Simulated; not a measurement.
# Mo2SbO8K, r2SCAN: a self-consistent calculation at fixed positions

Program: an electronic-structure code (development build), plane waves with its own PAW datasets. The cell is a known structure type with other elements put in, at an estimated volume. It was generated, and needn't be a real material.

## Input

Lengths are in Å, energies in eV and positions fractional. Keys for the starting density, mixing and convergence are left out.

```yaml
crystal:
  lattice:
    - [5.775493, 0.0, 0.0]
    - [-2.887747, 5.001724, 0.0]
    - [0.0, 0.0, 7.568607]
  atoms:
    - { symbol: Mo, position: [0.3333, 0.6667, 0.24013] }
    - { symbol: Mo, position: [0.6667, 0.3333, 0.75987] }
    - { symbol: Sb, position: [0.0, 0.0, 0.0] }
    - { symbol: O, position: [0.3333, 0.6667, 0.4935] }
    - { symbol: O, position: [0.6667, 0.3333, 0.5065] }
    - { symbol: K, position: [0.0, 0.0, 0.5] }
    - { symbol: O, position: [0.151, 0.302, 0.1738] }
    - { symbol: O, position: [0.698, 0.849, 0.1738] }
    - { symbol: O, position: [0.151, 0.849, 0.1738] }
    - { symbol: O, position: [0.302, 0.151, 0.8262] }
    - { symbol: O, position: [0.849, 0.698, 0.8262] }
    - { symbol: O, position: [0.849, 0.151, 0.8262] }
kpoints:
  mp_grid: { grid: [4, 4, 3], shift: [0.0, 0.0, 0.0] }
magnetization:
  spin_polarized: false
scf:
  occupations: { method: fermi_dirac }
  lower_state_search: "off"
hamiltonian:
  pseudopotentials: { kind: paw }
  xc: r2scan
total_charge: 1
basis:
  ecutwfc: 500
```

## Result

- Free energy: -22530.1878 eV per cell, -1877.5157 eV per atom (its zero depends on the PAW datasets)
- Energy extrapolated to zero smearing: -22530.1216 eV per cell
- Valence electrons: 99
- k-points at the start of the run: 17
- Spin: not polarised

Electrons near each atom are the smooth valence density's integral over a sphere (radii in Å: Mo 1.40, Sb 1.40, O 0.95, K 1.40). The spheres may overlap, only waves up to 11 Å⁻¹ are summed, and the values aren't ionic charges.

| Atom | Electrons |
|---|---|
| Mo 1 | 13.05 |
| Mo 2 | 13.05 |
| Sb 3 | 13.62 |
| O 4 | 5.47 |
| O 5 | 5.47 |
| K 6 | 7.80 |
| O 7 | 5.73 |
| O 8 | 5.73 |
| O 9 | 5.73 |
| O 10 | 5.73 |
| O 11 | 5.73 |
| O 12 | 5.73 |

Long-wave Fourier components of the smooth valence density, as its integral over the cell times exp(-iG·r), in electrons:

| h k l | d, Å | Re | Im |
|---|---|---|---|
| 0 0 1 | 7.569 | 11.1 | 0.00 |
| 1 -1 0 | 5.002 | 11.8 | 0.00 |
| 1 0 0 | 5.002 | 11.8 | 0.00 |
| 0 1 0 | 5.002 | 11.8 | 0.00 |
| 1 -1 1 | 4.173 | 36.2 | 0.00 |
| 1 -1 -1 | 4.173 | -10.2 | 0.00 |
| 1 0 1 | 4.173 | -10.3 | 0.00 |
| 1 0 -1 | 4.173 | 36.2 | 0.00 |
| 0 1 1 | 4.173 | 36.2 | 0.00 |
| 0 1 -1 | 4.173 | -10.3 | 0.00 |
| 0 0 2 | 3.784 | -9.20 | 0.00 |
| 1 -1 2 | 3.018 | 18.3 | 0.00 |
| 1 -1 -2 | 3.018 | 6.47 | 0.00 |
| 0 1 2 | 3.018 | 18.3 | 0.00 |

This state isn't known to be the ground state.
